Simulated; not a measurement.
# S8Rh4, PBE: a self-consistent calculation at fixed positions

Program: an electronic-structure code (development build), plane waves with its own PAW datasets. The cell is a slab in vacuum. It was generated, and needn't be a real material.

## Input

Lengths are in Å, energies in eV and positions fractional. Keys for the starting density, mixing and convergence are left out.

```yaml
crystal:
  lattice:
    - [5.787449, 0.0, 0.0]
    - [0.086172, -5.651736, 0.0]
    - [0.0, 0.0, 15.219793]
  atoms:
    - { symbol: S, position: [0.408848, 0.388059, 0.348372] }
    - { symbol: S, position: [0.632977, 0.108144, 0.156515] }
    - { symbol: S, position: [0.127788, 0.884844, 0.068112] }
    - { symbol: S, position: [0.869587, 0.628822, 0.2509] }
    - { symbol: S, position: [0.649792, 0.617449, 0.066261] }
    - { symbol: S, position: [0.416504, 0.857383, 0.254152] }
    - { symbol: S, position: [0.891566, 0.12089, 0.348468] }
    - { symbol: S, position: [0.144511, 0.381121, 0.168197] }
    - { symbol: Rh, position: [0.029234, 0.00051, 0.210223] }
    - { symbol: Rh, position: [0.006305, 0.498164, 0.02423] }
    - { symbol: Rh, position: [0.52445, 0.505554, 0.212124] }
    - { symbol: Rh, position: [0.530796, 0.006809, 0.019655] }
kpoints:
  mp_grid: { grid: [3, 3, 1], shift: [0.0, 0.5, 0.0] }
magnetization:
  spin_polarized: false
scf:
  occupations: { method: fermi_dirac }
  lower_state_search: "off"
hamiltonian:
  pseudopotentials: { kind: paw }
  xc: pbe
basis:
  ecutwfc: 420
```

## Result

- Free energy: -32824.9731 eV per cell, -2735.4144 eV per atom (its zero depends on the PAW datasets)
- Energy extrapolated to zero smearing: -32824.8016 eV per cell
- Valence electrons: 116
- k-points at the start of the run: 5
- Spin: not polarised

Electrons near each atom are the smooth valence density's integral over a sphere (radii in Å: S 1.32, Rh 1.40). The spheres may overlap, only waves up to 11 Å⁻¹ are summed, and the values aren't ionic charges.

| Atom | Electrons |
|---|---|
| S 1 | 5.05 |
| S 2 | 5.37 |
| S 3 | 5.27 |
| S 4 | 5.34 |
| S 5 | 5.37 |
| S 6 | 5.35 |
| S 7 | 4.99 |
| S 8 | 5.34 |
| Rh 9 | 16.45 |
| Rh 10 | 16.12 |
| Rh 11 | 16.78 |
| Rh 12 | 16.08 |

Long-wave Fourier components of the smooth valence density, as its integral over the cell times exp(-iG·r), in electrons:

| h k l | d, Å | Re | Im |
|---|---|---|---|
| 0 0 1 | 15.220 | 50.6 | -72.6 |
| 0 0 2 | 7.610 | -9.04 | -30.1 |
| 1 0 0 | 5.787 | -0.68 | 3.55 |
| 0 1 0 | 5.652 | -0.22 | 0.66 |
| 1 0 1 | 5.409 | 1.79 | 2.98 |
| 1 0 -1 | 5.409 | -0.29 | 1.77 |
| 0 1 1 | 5.298 | 0.25 | 6.04 |
| 0 1 -1 | 5.298 | 0.99 | 4.51 |
| 0 0 3 | 5.073 | 10.1 | 6.43 |
| 1 0 2 | 4.606 | 1.28 | 0.68 |
| 1 0 -2 | 4.606 | 0.87 | 3.59 |
| 0 1 2 | 4.537 | 5.38 | 0.70 |
| 0 1 -2 | 4.537 | -3.42 | 0.83 |
| 1 1 0 | 4.074 | 0.01 | -1.67 |

This state isn't known to be the ground state.
